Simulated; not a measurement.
# Cu2Ba2Te6Y2, r2SCAN with spin-orbit coupling: a self-consistent calculation at fixed positions

Program: an electronic-structure code (development build), plane waves with its own PAW datasets. The cell matches entry 1522271 of the Crystallography Open Database, at 1.047 times its volume per atom.

## Input

Lengths are in Å, energies in eV and positions fractional. Keys for the starting density, mixing and convergence are left out.

```yaml
crystal:
  lattice:
    - [4.468655, 0.0, 0.0]
    - [2.234328, -7.466035, 0.0]
    - [0.0, 0.0, -11.460511]
  atoms:
    - { symbol: Cu, position: [0.4673, 0.0654, 0.75] }
    - { symbol: Cu, position: [0.5327, 0.9346, 0.25] }
    - { symbol: Ba, position: [0.74997, 0.50006, 0.75] }
    - { symbol: Ba, position: [0.25003, 0.49994, 0.25] }
    - { symbol: Te, position: [0.3622, 0.2756, 0.94085] }
    - { symbol: Te, position: [0.6378, 0.7244, 0.44085] }
    - { symbol: Te, position: [0.6378, 0.7244, 0.05915] }
    - { symbol: Te, position: [0.3622, 0.2756, 0.55915] }
    - { symbol: "Y", position: [0.0, 0.0, 0.0] }
    - { symbol: "Y", position: [0.0, 0.0, 0.5] }
    - { symbol: Te, position: [0.07094, 0.85812, 0.75] }
    - { symbol: Te, position: [0.92906, 0.14188, 0.25] }
kpoints:
  mp_grid: { grid: [4, 3, 2], shift: [0.5, 0.5, 0.5] }
magnetization:
  noncollinear: true
  spin_orbit: true
scf:
  occupations: { method: fermi_dirac }
hamiltonian:
  pseudopotentials: { kind: paw_fr }
  xc: r2scan
basis:
  ecutwfc: 500
```

## Result

- Free energy: -74789.5896 eV per cell, -6232.4658 eV per atom (its zero depends on the PAW datasets)
- Energy extrapolated to zero smearing: -74789.5893 eV per cell
- Valence electrons: 176
- k-points at the start of the run: 6
- Spin: spinor wavefunctions, with every site's spin moment under 0.01 μB

Electrons near each atom are the smooth valence density's integral over a sphere (radii in Å: Cu 1.40, Ba 1.40, Te 1.40, Y 1.40). The spheres may overlap, only waves up to 11 Å⁻¹ are summed, and the values aren't ionic charges.

| Atom | Electrons |
|---|---|
| Cu 1 | 18.39 |
| Cu 2 | 18.39 |
| Ba 3 | 7.32 |
| Ba 4 | 7.32 |
| Te 5 | 14.23 |
| Te 6 | 14.23 |
| Te 7 | 14.23 |
| Te 8 | 14.23 |
| Y 9 | 8.74 |
| Y 10 | 8.74 |
| Te 11 | 14.28 |
| Te 12 | 14.28 |

Long-wave Fourier components of the smooth valence density, as its integral over the cell times exp(-iG·r), in electrons:

| h k l | d, Å | Re | Im |
|---|---|---|---|
| 0 1 0 | 7.466 | 44.8 | 0.00 |
| 0 1 1 | 6.256 | 12.5 | 0.00 |
| 0 1 -1 | 6.256 | -12.5 | 0.00 |
| 0 0 2 | 5.730 | -19.1 | 0.00 |
| 0 1 2 | 4.546 | -25.7 | 0.00 |
| 0 1 -2 | 4.546 | -25.7 | 0.00 |
| 1 1 0 | 4.281 | -27.6 | 0.00 |
| 1 0 0 | 4.281 | -27.6 | 0.00 |
| 1 0 1 | 4.010 | 19.4 | 0.00 |
| 1 0 -1 | 4.010 | -19.4 | 0.00 |
| 1 1 1 | 4.010 | -19.4 | 0.00 |
| 1 1 -1 | 4.010 | 19.4 | 0.00 |
| 0 2 0 | 3.733 | -3.30 | 0.00 |
| 0 2 1 | 3.550 | -3.23 | 0.00 |

This state isn't known to be the ground state.
